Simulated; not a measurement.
# Bi4I4S4, r2SCAN: a self-consistent calculation at fixed positions

Program: an electronic-structure code (development build), plane waves with its own PAW datasets. The cell is a slab in vacuum. It was generated, and needn't be a real material.

## Input

Lengths are in Å, energies in eV and positions fractional. Keys for the starting density, mixing and convergence are left out.

```yaml
crystal:
  lattice:
    - [4.233595, 0.0, 0.0]
    - [0.032373, -10.378714, 0.0]
    - [0.0, 0.0, 16.506801]
  atoms:
    - { symbol: Bi, position: [0.240006, 0.130707, 0.288484] }
    - { symbol: Bi, position: [0.733409, 0.879803, 0.153524] }
    - { symbol: Bi, position: [0.242675, 0.37026, 0.030658] }
    - { symbol: Bi, position: [0.713948, 0.62341, 0.41169] }
    - { symbol: I, position: [0.22844, 0.822032, 0.470634] }
    - { symbol: I, position: [0.732752, 0.180053, 0.49111] }
    - { symbol: I, position: [0.241058, 0.680716, 0.213723] }
    - { symbol: I, position: [0.727014, 0.31755, 0.230991] }
    - { symbol: S, position: [0.229662, 0.039186, 0.13108] }
    - { symbol: S, position: [0.740086, 0.958534, 0.312788] }
    - { symbol: S, position: [0.223702, 0.46276, 0.38917] }
    - { symbol: S, position: [0.737258, 0.540828, 0.05063] }
kpoints:
  mp_grid: { grid: [4, 2, 1], shift: [0.0, 0.0, 0.0] }
magnetization:
  spin_polarized: false
scf:
  occupations: { method: gaussian, width: 0.0156 }
  lower_state_search: "off"
hamiltonian:
  pseudopotentials: { kind: paw }
  xc: r2scan
basis:
  ecutwfc: 500
```

## Result

- Free energy: -83380.1453 eV per cell, -6948.3454 eV per atom (its zero depends on the PAW datasets)
- Energy extrapolated to zero smearing: -83380.1442 eV per cell
- Valence electrons: 152
- k-points at the start of the run: 6
- Spin: not polarised

Electrons near each atom are the smooth valence density's integral over a sphere (radii in Å: Bi 1.40, I 1.40, S 1.32). The spheres may overlap, only waves up to 11 Å⁻¹ are summed, and the values aren't ionic charges.

| Atom | Electrons |
|---|---|
| Bi 1 | 12.58 |
| Bi 2 | 12.64 |
| Bi 3 | 12.56 |
| Bi 4 | 12.56 |
| I 5 | 15.08 |
| I 6 | 14.94 |
| I 7 | 15.09 |
| I 8 | 15.10 |
| S 9 | 5.26 |
| S 10 | 5.18 |
| S 11 | 5.14 |
| S 12 | 5.03 |

Long-wave Fourier components of the smooth valence density, as its integral over the cell times exp(-iG·r), in electrons:

| h k l | d, Å | Re | Im |
|---|---|---|---|
| 0 0 1 | 16.507 | -17.9 | -88.6 |
| 0 1 0 | 10.379 | 0.61 | -0.98 |
| 0 1 1 | 8.786 | -10.2 | -9.82 |
| 0 1 -1 | 8.786 | -15.3 | -4.73 |
| 0 0 2 | 8.253 | 3.78 | -2.14 |
| 0 1 2 | 6.460 | -7.26 | -4.90 |
| 0 1 -2 | 6.460 | -7.42 | 6.24 |
| 0 0 3 | 5.502 | -27.3 | -6.94 |
| 0 2 0 | 5.189 | -20.3 | 0.05 |
| 0 2 1 | 4.950 | 12.8 | 32.2 |
| 0 2 -1 | 4.950 | 18.6 | 12.8 |
| 0 1 3 | 4.861 | -2.71 | -10.3 |
| 0 1 -3 | 4.861 | -36.0 | -26.9 |
| 0 2 2 | 4.393 | 18.1 | 9.06 |

This state isn't known to be the ground state.
